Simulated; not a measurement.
# Ag4Sc4O8, a composed functional: a self-consistent calculation at fixed positions

Program: an electronic-structure code (development build), plane waves with its own PAW datasets. The cell is a slab in vacuum. It was generated, and needn't be a real material.

## Input

Lengths are in Å, energies in eV and positions fractional. Keys for the starting density, mixing and convergence are left out.

```yaml
crystal:
  lattice:
    - [12.073977, 0.0, 0.0]
    - [-0.021673, -3.23246, 0.0]
    - [0.0, 0.0, 14.567732]
  atoms:
    - { symbol: Ag, position: [0.244534, 0.430684, 0.030939] }
    - { symbol: Ag, position: [0.24732, 0.904339, 0.223185] }
    - { symbol: Ag, position: [0.744887, 0.896869, 0.098987] }
    - { symbol: Ag, position: [0.75716, 0.428774, 0.287269] }
    - { symbol: Sc, position: [0.003095, 0.409226, 0.154463] }
    - { symbol: Sc, position: [0.996044, 0.896459, 0.355132] }
    - { symbol: Sc, position: [0.498687, 0.442605, 0.162839] }
    - { symbol: Sc, position: [0.498888, 0.87953, 0.346622] }
    - { symbol: O, position: [0.08345, 0.422909, 0.030788] }
    - { symbol: O, position: [0.073679, 0.909385, 0.228188] }
    - { symbol: O, position: [0.58629, 0.973731, 0.089444] }
    - { symbol: O, position: [0.572427, 0.440279, 0.284846] }
    - { symbol: O, position: [0.413981, 0.416746, 0.035582] }
    - { symbol: O, position: [0.406538, 0.933042, 0.221628] }
    - { symbol: O, position: [0.912432, 0.874328, 0.094372] }
    - { symbol: O, position: [0.910041, 0.46422, 0.285244] }
kpoints:
  mp_grid: { grid: [2, 6, 1], shift: [0.0, 0.0, 0.0] }
magnetization:
  spin_polarized: false
scf:
  occupations: { method: fermi_dirac }
  lower_state_search: "off"
hamiltonian:
  pseudopotentials: { kind: paw }
  xc: { exchange: r2scan, correlation: pbe }
basis:
  ecutwfc: 500
```

## Result

- Free energy: -43526.0188 eV per cell, -2720.3762 eV per atom (its zero depends on the PAW datasets)
- Energy extrapolated to zero smearing: -43525.8427 eV per cell
- Valence electrons: 168
- k-points at the start of the run: 8
- Spin: not polarised

Electrons near each atom are the smooth valence density's integral over a sphere (radii in Å: Ag 1.40, Sc 1.40, O 0.95). The spheres may overlap, only waves up to 11 Å⁻¹ are summed, and the values aren't ionic charges.

| Atom | Electrons |
|---|---|
| Ag 1 | 18.15 |
| Ag 2 | 18.24 |
| Ag 3 | 18.23 |
| Ag 4 | 18.30 |
| Sc 5 | 9.95 |
| Sc 6 | 9.58 |
| Sc 7 | 9.97 |
| Sc 8 | 9.75 |
| O 9 | 5.56 |
| O 10 | 5.77 |
| O 11 | 5.65 |
| O 12 | 5.81 |
| O 13 | 5.48 |
| O 14 | 5.80 |
| O 15 | 5.66 |
| O 16 | 5.82 |

Long-wave Fourier components of the smooth valence density, as the integral over the cell of the density times exp(-iG·r), in electrons:

| h k l | d, Å | Re | Im |
|---|---|---|---|
| 0 0 1 | 14.568 | 52.4 | -118 |
| 1 0 0 | 12.074 | 1.27 | -0.15 |
| 1 0 1 | 9.296 | 8.46 | -13.7 |
| 1 0 -1 | 9.296 | -8.67 | -13.0 |
| 0 0 2 | 7.284 | -30.1 | -34.5 |
| 1 0 2 | 6.237 | -4.21 | -11.1 |
| 1 0 -2 | 6.237 | 5.99 | -12.6 |
| 2 0 0 | 6.037 | -8.50 | 0.61 |
| 2 0 1 | 5.577 | -17.9 | -1.63 |
| 2 0 -1 | 5.577 | -21.8 | -3.79 |
| 0 0 3 | 4.856 | 19.3 | -4.39 |
| 2 0 2 | 4.648 | -7.68 | 10.1 |
| 2 0 -2 | 4.648 | -3.43 | -17.2 |
| 1 0 3 | 4.505 | 11.8 | 0.00 |

This state isn't known to be the ground state.
